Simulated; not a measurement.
# Sr2Ag2H2, a composed functional: a self-consistent calculation at fixed positions

Program: an electronic-structure code (development build), plane waves with its own PAW datasets. The cell is disordered. It was generated, and needn't be a real material.

## Input

Lengths are in Å, energies in eV and positions fractional. Keys for the starting density, mixing and convergence are left out.

```yaml
crystal:
  lattice:
    - [4.846192, 0.167607, -0.574906]
    - [-0.562248, 6.346225, -0.100103]
    - [-1.900597, 0.800702, 4.389099]
  atoms:
    - { symbol: Sr, position: [0.67683, 0.581036, 0.30202] }
    - { symbol: Sr, position: [0.873127, 0.05551, 0.684541] }
    - { symbol: Ag, position: [0.236878, 0.855066, 0.409649] }
    - { symbol: Ag, position: [0.383503, 0.36246, 0.708317] }
    - { symbol: H, position: [0.977003, 0.256517, 0.24084] }
    - { symbol: H, position: [0.528565, 0.899043, 0.889143] }
kpoints:
  mp_grid: { grid: [4, 3, 4], shift: [0.0, 0.0, 0.5] }
magnetization:
  spin_polarized: false
scf:
  occupations: { method: cold, width: 0.0704 }
  lower_state_search: "off"
hamiltonian:
  pseudopotentials: { kind: paw }
  xc:
    exchange: { pbe: { weight: 1.0, kappa: 1.294, mu: 0.1162 } }
    correlation: { pbe: { weight: 1.0, beta: 0.0515 } }
basis:
  ecutwfc: 420
```

## Result

- Free energy: -22035.2559 eV per cell, -3672.5426 eV per atom (its zero depends on the PAW datasets)
- Energy extrapolated to zero smearing: -22035.2551 eV per cell
- Valence electrons: 60
- k-points at the start of the run: 24
- Spin: not polarised

Electrons near each atom are the smooth valence density's integral over a sphere (radii in Å: Sr 1.40, Ag 1.40, H 0.66). The spheres may overlap, only waves up to 11 Å⁻¹ are summed, and the values aren't ionic charges.

| Atom | Electrons |
|---|---|
| Sr 1 | 8.08 |
| Sr 2 | 8.08 |
| Ag 3 | 18.08 |
| Ag 4 | 18.04 |
| H 5 | 0.54 |
| H 6 | 0.59 |

Long-wave Fourier components of the smooth valence density, as its integral over the cell times exp(-iG·r), in electrons:

| h k l | d, Å | Re | Im |
|---|---|---|---|
| 0 1 0 | 6.256 | 0.64 | 1.29 |
| 1 0 0 | 4.253 | -8.51 | -15.0 |
| 1 0 -1 | 4.159 | -2.53 | 18.4 |
| 0 0 1 | 4.156 | -20.4 | 5.95 |
| 0 1 1 | 3.797 | 15.2 | -10.2 |
| 1 -1 -1 | 3.709 | 13.2 | -8.88 |
| 1 1 0 | 3.594 | 15.6 | 2.14 |
| 1 -1 0 | 3.445 | 9.41 | -7.90 |
| 1 1 -1 | 3.261 | 12.5 | 5.63 |
| 0 1 -1 | 3.202 | -22.7 | -2.12 |
| 0 2 0 | 3.128 | 0.53 | 19.0 |
| 0 2 1 | 2.753 | -5.26 | -8.36 |
| 1 -2 -1 | 2.685 | 24.5 | -10.1 |
| 1 2 0 | 2.576 | 24.0 | -0.34 |

This state isn't known to be the ground state.
